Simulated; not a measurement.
# YRh3B, r2SCAN: a self-consistent calculation at fixed positions

Program: an electronic-structure code (development build), plane waves with its own PAW datasets. The cell is strained, with displaced atoms. It was generated, and needn't be a real material.

## Input

Lengths are in Å, energies in eV and positions fractional. Keys for the starting density, mixing and convergence are left out.

```yaml
crystal:
  lattice:
    - [4.077817, -0.000343, -0.006662]
    - [-0.000343, 4.08654, 0.013883]
    - [-0.006662, 0.013883, 4.075581]
  atoms:
    - { symbol: "Y", position: [0.991845, 0.006047, 0.997964] }
    - { symbol: Rh, position: [0.991421, 0.485063, 0.501966] }
    - { symbol: Rh, position: [0.516339, 0.967105, 0.506675] }
    - { symbol: Rh, position: [0.524644, 0.483395, 0.998514] }
    - { symbol: B, position: [0.504416, 0.51278, 0.48923] }
kpoints:
  mp_grid: { grid: [5, 5, 5], shift: [0.0, 0.5, 0.0] }
magnetization:
  spin_polarized: false
scf:
  occupations: { method: fermi_dirac }
  lower_state_search: "off"
hamiltonian:
  pseudopotentials: { kind: paw }
  xc: r2scan
basis:
  ecutwfc: 500
```

## Result

- Free energy: -23265.6208 eV per cell, -4653.1242 eV per atom (its zero depends on the PAW datasets)
- Energy extrapolated to zero smearing: -23265.5713 eV per cell
- Valence electrons: 65
- k-points at the start of the run: 63
- Spin: not polarised

Electrons near each atom are the smooth valence density's integral over a sphere (radii in Å: Y 1.40, Rh 1.40, B 1.15). The spheres may overlap, only waves up to 11 Å⁻¹ are summed, and the values aren't ionic charges.

| Atom | Electrons |
|---|---|
| Y 1 | 9.11 |
| Rh 2 | 16.71 |
| Rh 3 | 16.75 |
| Rh 4 | 16.71 |
| B 5 | 3.85 |

Long-wave Fourier components of the smooth valence density, as its integral over the cell times exp(-iG·r), in electrons:

| h k l | d, Å | Re | Im |
|---|---|---|---|
| 0 1 0 | 4.087 | -8.14 | 0.00 |
| 1 0 0 | 4.078 | -7.78 | 4.52 |
| 0 0 1 | 4.075 | -7.96 | 0.79 |
| 0 1 1 | 2.896 | -3.94 | -2.22 |
| 1 0 -1 | 2.887 | -3.98 | 0.44 |
| 1 -1 0 | 2.887 | -3.97 | 1.48 |
| 1 1 0 | 2.886 | -3.96 | -3.26 |
| 1 0 1 | 2.878 | -4.11 | -0.04 |
| 0 1 -1 | 2.876 | -3.82 | -2.94 |
| 1 -1 -1 | 2.364 | 27.5 | -4.40 |
| 1 1 1 | 2.358 | 27.9 | 1.49 |
| 1 1 -1 | 2.353 | 27.7 | 2.26 |
| 1 -1 1 | 2.348 | 27.1 | -5.12 |
| 0 2 0 | 2.043 | 23.2 | 5.16 |

This state isn't known to be the ground state.
